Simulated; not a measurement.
# YRu2Si2, revPBE: a self-consistent calculation at fixed positions

Program: an electronic-structure code (development build), plane waves with its own PAW datasets. The cell is strained, with displaced atoms. It was generated, and needn't be a real material.

## Input

Lengths are in Å, energies in eV and positions fractional. Keys for the starting density, mixing and convergence are left out.

```yaml
crystal:
  lattice:
    - [0.079223, 4.144814, 0.074928]
    - [4.231206, 0.079223, 0.014724]
    - [2.138319, 2.026041, -4.693041]
  atoms:
    - { symbol: "Y", position: [0.989103, 0.999893, 0.987039] }
    - { symbol: Ru, position: [0.739091, 0.245152, 0.500752], spin: 2, spin_axis: [0.64353, -0.75755, -0.1095] }
    - { symbol: Ru, position: [0.233794, 0.733675, 0.512366], spin: 2, spin_axis: [0.33167, 0.81177, -0.48065] }
    - { symbol: Si, position: [0.344101, 0.368121, 0.249492] }
    - { symbol: Si, position: [0.632948, 0.625387, 0.742561] }
kpoints:
  mp_grid: { grid: [5, 5, 4], shift: [0.0, 0.5, 0.0] }
magnetization:
  noncollinear: true
  spin_orbit: false
scf:
  occupations: { method: gaussian, width: 0.0347 }
hamiltonian:
  pseudopotentials: { kind: paw }
  xc: revpbe
basis:
  ecutwfc: 420
```

## Result

- Free energy: -16901.5349 eV per cell, -3380.3070 eV per atom (its zero depends on the PAW datasets)
- Energy extrapolated to zero smearing: -16901.5336 eV per cell
- Valence electrons: 51
- k-points at the start of the run: 51
- Spin: spinor wavefunctions, with every site's spin moment under 0.01 μB

Electrons near each atom are the smooth valence density's integral over a sphere (radii in Å: Y 1.40, Ru 1.40, Si 1.40). The spheres may overlap, only waves up to 11 Å⁻¹ are summed, and the values aren't ionic charges.

| Atom | Electrons |
|---|---|
| Y 1 | 8.85 |
| Ru 2 | 15.45 |
| Ru 3 | 15.45 |
| Si 4 | 3.88 |
| Si 5 | 4.05 |

Long-wave Fourier components of the smooth valence density, as its integral over the cell times exp(-iG·r), in electrons:

| h k l | d, Å | Re | Im |
|---|---|---|---|
| 0 0 1 | 4.736 | -18.3 | 1.72 |
| 0 1 0 | 3.870 | 3.28 | -0.10 |
| 0 1 1 | 3.853 | 4.03 | 0.43 |
| 1 0 0 | 3.845 | 4.81 | 0.33 |
| 1 0 1 | 3.745 | 4.18 | 0.73 |
| 1 1 1 | 3.016 | -12.0 | -1.10 |
| 1 -1 0 | 2.904 | -11.8 | 0.10 |
| 1 1 0 | 2.580 | 20.4 | 2.78 |
| 1 0 -1 | 2.555 | 4.37 | -0.11 |
| 0 1 -1 | 2.537 | 6.25 | -0.21 |
| 0 1 2 | 2.522 | 5.55 | 0.72 |
| 1 1 2 | 2.509 | 20.0 | 2.06 |
| 1 -1 -1 | 2.499 | 19.8 | 0.89 |
| 1 0 2 | 2.468 | 3.71 | 1.00 |

This state isn't known to be the ground state.
